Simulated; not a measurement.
# C3H6, r2SCAN: a self-consistent calculation at fixed positions

Program: an electronic-structure code (development build), plane waves with its own PAW datasets. The system is an isolated atom, molecule or cluster in a periodic box.

## Input

Lengths are in Å, energies in eV and positions fractional. Keys for the starting density, mixing and convergence are left out.

```yaml
crystal:
  lattice:
    - [15.05144, 0.0, 0.0]
    - [0.0, 15.05144, 0.0]
    - [0.0, 0.0, 15.05144]
  atoms:
    - { symbol: C, position: [0.5, 0.5, 0.5] }
    - { symbol: C, position: [0.5, 0.5, 0.600498987] }
    - { symbol: H, position: [0.5, 0.568361513, 0.624397032] }
    - { symbol: H, position: [0.440797193, 0.465819244, 0.624397032] }
    - { symbol: H, position: [0.559202807, 0.465819244, 0.624397032] }
    - { symbol: C, position: [0.5, 0.5, 0.399501013] }
    - { symbol: H, position: [0.5, 0.568361513, 0.375602968] }
    - { symbol: H, position: [0.559202807, 0.465819244, 0.375602968] }
    - { symbol: H, position: [0.440797193, 0.465819244, 0.375602968] }
kpoints:
  mp_grid: { grid: [1, 1, 1], shift: [0.0, 0.0, 0.0] }
magnetization:
  spin_polarized: false
scf:
  occupations: { method: fermi_dirac }
  lower_state_search: "off"
hamiltonian:
  pseudopotentials: { kind: paw }
  xc: r2scan
basis:
  ecutwfc: 500
```

## Result

- Free energy: -846.4256 eV per cell, -94.0473 eV per atom (its zero depends on the PAW datasets)
- Energy extrapolated to zero smearing: -846.2869 eV per cell
- Valence electrons: 18
- k-points at the start of the run: 1
- Spin: not polarised

Electrons near each atom are the smooth valence density's integral over a sphere (radii in Å: C 1.06, H 0.66). The spheres may overlap, only waves up to 11 Å⁻¹ are summed, and the values aren't ionic charges.

| Atom | Electrons |
|---|---|
| C 1 | 3.92 |
| C 2 | 4.60 |
| H 3 | 0.87 |
| H 4 | 0.87 |
| H 5 | 0.87 |
| C 6 | 4.60 |
| H 7 | 0.87 |
| H 8 | 0.87 |
| H 9 | 0.87 |

Long-wave Fourier components of the smooth valence density, as its integral over the cell times exp(-iG·r), in electrons:

| h k l | d, Å | Re | Im |
|---|---|---|---|
| 0 0 1 | 15.051 | -14.5 | 0.00 |
| 0 1 0 | 15.051 | -17.4 | -0.02 |
| 1 0 0 | 15.051 | -17.4 | 0.00 |
| 0 1 1 | 10.643 | 14.0 | 0.01 |
| 0 1 -1 | 10.643 | 14.0 | 0.01 |
| 1 0 1 | 10.643 | 14.0 | 0.00 |
| 1 0 -1 | 10.643 | 14.0 | 0.00 |
| 1 1 0 | 10.643 | 16.7 | -0.03 |
| 1 -1 0 | 10.643 | 16.7 | 0.03 |
| 1 1 1 | 8.690 | -13.5 | 0.02 |
| 1 1 -1 | 8.690 | -13.5 | 0.02 |
| 1 -1 1 | 8.690 | -13.5 | -0.02 |
| 1 -1 -1 | 8.690 | -13.5 | -0.02 |
| 0 0 2 | 7.526 | 6.07 | 0.00 |

This state isn't known to be the ground state.
